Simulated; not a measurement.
# Hg6S4Cl4, r2SCAN: a self-consistent calculation at fixed positions

Program: an electronic-structure code (development build), plane waves with its own PAW datasets. The cell is a known structure type with other elements put in, at an estimated volume, with no exact symmetry. It was generated, and needn't be a real material.

## Input

Lengths are in Å, energies in eV and positions fractional. Keys for the starting density, mixing and convergence are left out.

```yaml
crystal:
  lattice:
    - [-4.18489303, 4.38767094, 4.318026]
    - [4.28807007, -4.36593279, 4.39946489]
    - [4.25106441, 4.43210417, -4.29628686]
  atoms:
    - { symbol: Hg, position: [0.259642, 0.56446, 0.311809] }
    - { symbol: Hg, position: [0.745485, 0.938394, 0.201583] }
    - { symbol: Hg, position: [0.320264, 0.245725, 0.559142] }
    - { symbol: Hg, position: [0.201765, 0.760675, 0.951719] }
    - { symbol: Hg, position: [0.564043, 0.313472, 0.259167] }
    - { symbol: Hg, position: [0.961865, 0.185166, 0.760495] }
    - { symbol: S, position: [0.530748, 0.529055, 0.535677] }
    - { symbol: S, position: [0.5102, 0.012271, 0.962699] }
    - { symbol: S, position: [0.959861, 0.496611, 0.999367] }
    - { symbol: S, position: [0.984545, 0.954258, 0.49742] }
    - { symbol: Cl, position: [0.027783, 0.028825, 0.031076] }
    - { symbol: Cl, position: [0.507389, 0.012505, 0.490552] }
    - { symbol: Cl, position: [0.471064, 0.495604, 0.997038] }
    - { symbol: Cl, position: [0.001636, 0.492341, 0.511215] }
kpoints:
  mp_grid: { grid: [3, 3, 3], shift: [0.0, 0.0, 0.5] }
magnetization:
  spin_polarized: false
scf:
  occupations: { method: cold, width: 0.1807 }
  lower_state_search: "off"
hamiltonian:
  pseudopotentials: { kind: paw }
  xc: r2scan
basis:
  ecutwfc: 500
```

## Result

- Free energy: -90930.6870 eV per cell, -6495.0491 eV per atom (its zero depends on the PAW datasets)
- Energy extrapolated to zero smearing: -90930.6870 eV per cell
- Valence electrons: 172
- k-points at the start of the run: 14
- Spin: not polarised

Electrons near each atom are the smooth valence density's integral over a sphere (radii in Å: Hg 1.40, S 1.32, Cl 1.28). The spheres may overlap, only waves up to 11 Å⁻¹ are summed, and the values aren't ionic charges.

| Atom | Electrons |
|---|---|
| Hg 1 | 18.62 |
| Hg 2 | 18.64 |
| Hg 3 | 18.66 |
| Hg 4 | 18.61 |
| Hg 5 | 18.74 |
| Hg 6 | 18.77 |
| S 7 | 5.57 |
| S 8 | 5.40 |
| S 9 | 5.37 |
| S 10 | 5.56 |
| Cl 11 | 6.25 |
| Cl 12 | 6.25 |
| Cl 13 | 6.23 |
| Cl 14 | 6.23 |

Long-wave Fourier components of the smooth valence density, as the integral over the cell of the density times exp(-iG·r), in electrons:

| h k l | d, Å | Re | Im |
|---|---|---|---|
| 1 0 0 | 6.214 | -2.94 | -20.6 |
| 0 1 -1 | 6.185 | -1.30 | 17.5 |
| 0 0 1 | 6.181 | -0.95 | -20.2 |
| 0 1 0 | 6.173 | 1.63 | -19.0 |
| 1 -1 0 | 6.088 | 2.34 | 17.4 |
| 1 0 -1 | 6.027 | 0.41 | -22.2 |
| 1 -1 1 | 4.410 | -18.0 | 4.38 |
| 1 1 -1 | 4.358 | -18.6 | -2.57 |
| 1 -1 -1 | 4.268 | -19.3 | 0.44 |
| 1 0 1 | 3.612 | 22.2 | 32.2 |
| 1 1 0 | 3.596 | 19.4 | 32.6 |
| 0 1 -2 | 3.571 | 14.1 | 32.3 |
| 0 2 -1 | 3.567 | -20.4 | 33.1 |
| 0 1 1 | 3.565 | 20.6 | 33.3 |

This state isn't known to be the ground state.
